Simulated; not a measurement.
# Ru2S2, PBE: a self-consistent calculation at fixed positions

Program: an electronic-structure code (development build), plane waves with its own PAW datasets. The cell is a known structure type with other elements put in, at an estimated volume. It was generated, and needn't be a real material.

## Input

Lengths are in Å, energies in eV and positions fractional. Keys for the starting density, mixing and convergence are left out.

```yaml
crystal:
  lattice:
    - [1.925611, 3.335251, 0.0]
    - [-1.925611, 3.335251, 0.0]
    - [0.0, 0.0, 6.314471]
  atoms:
    - { symbol: Ru, position: [0.33333, 0.33334, 0.0] }
    - { symbol: Ru, position: [0.66666, 0.66667, 0.5] }
    - { symbol: S, position: [0.33333, 0.33334, 0.375] }
    - { symbol: S, position: [0.66666, 0.66667, 0.875] }
kpoints:
  mp_grid: { grid: [5, 5, 3], shift: [0.0, 0.0, 0.5] }
magnetization:
  spin_polarized: false
scf:
  occupations: { method: fermi_dirac }
  lower_state_search: "off"
hamiltonian:
  pseudopotentials: { kind: paw }
  xc: pbe
basis:
  ecutwfc: 420
```

## Result

- Free energy: -13561.3095 eV per cell, -3390.3274 eV per atom (its zero depends on the PAW datasets)
- Energy extrapolated to zero smearing: -13561.2391 eV per cell
- Valence electrons: 44
- k-points at the start of the run: 10
- Spin: not polarised

Electrons near each atom are the smooth valence density's integral over a sphere (radii in Å: Ru 1.40, S 1.32). The spheres may overlap, only waves up to 11 Å⁻¹ are summed, and the values aren't ionic charges.

| Atom | Electrons |
|---|---|
| Ru 1 | 15.12 |
| Ru 2 | 15.12 |
| S 3 | 5.55 |
| S 4 | 5.55 |

Long-wave Fourier components of the smooth valence density, as its integral over the cell times exp(-iG·r), in electrons:

| h k l | d, Å | Re | Im |
|---|---|---|---|
| 0 1 0 | 3.335 | -13.5 | 0.00 |
| 1 0 0 | 3.335 | -13.5 | 0.00 |
| 1 1 0 | 3.335 | -13.5 | 0.00 |
| 0 0 2 | 3.157 | 20.1 | 5.58 |
| 0 1 1 | 2.949 | -3.04 | -13.4 |
| 0 1 -1 | 2.949 | 3.04 | -13.4 |
| 1 0 1 | 2.949 | -3.04 | -13.4 |
| 1 0 -1 | 2.949 | 3.04 | -13.4 |
| 1 1 1 | 2.949 | 3.04 | 13.4 |
| 1 1 -1 | 2.949 | -3.04 | 13.4 |
| 0 1 2 | 2.293 | -7.18 | -1.31 |
| 0 1 -2 | 2.293 | -7.18 | 1.31 |
| 1 0 2 | 2.293 | -7.18 | -1.31 |
| 1 0 -2 | 2.293 | -7.18 | 1.31 |

This state isn't known to be the ground state.
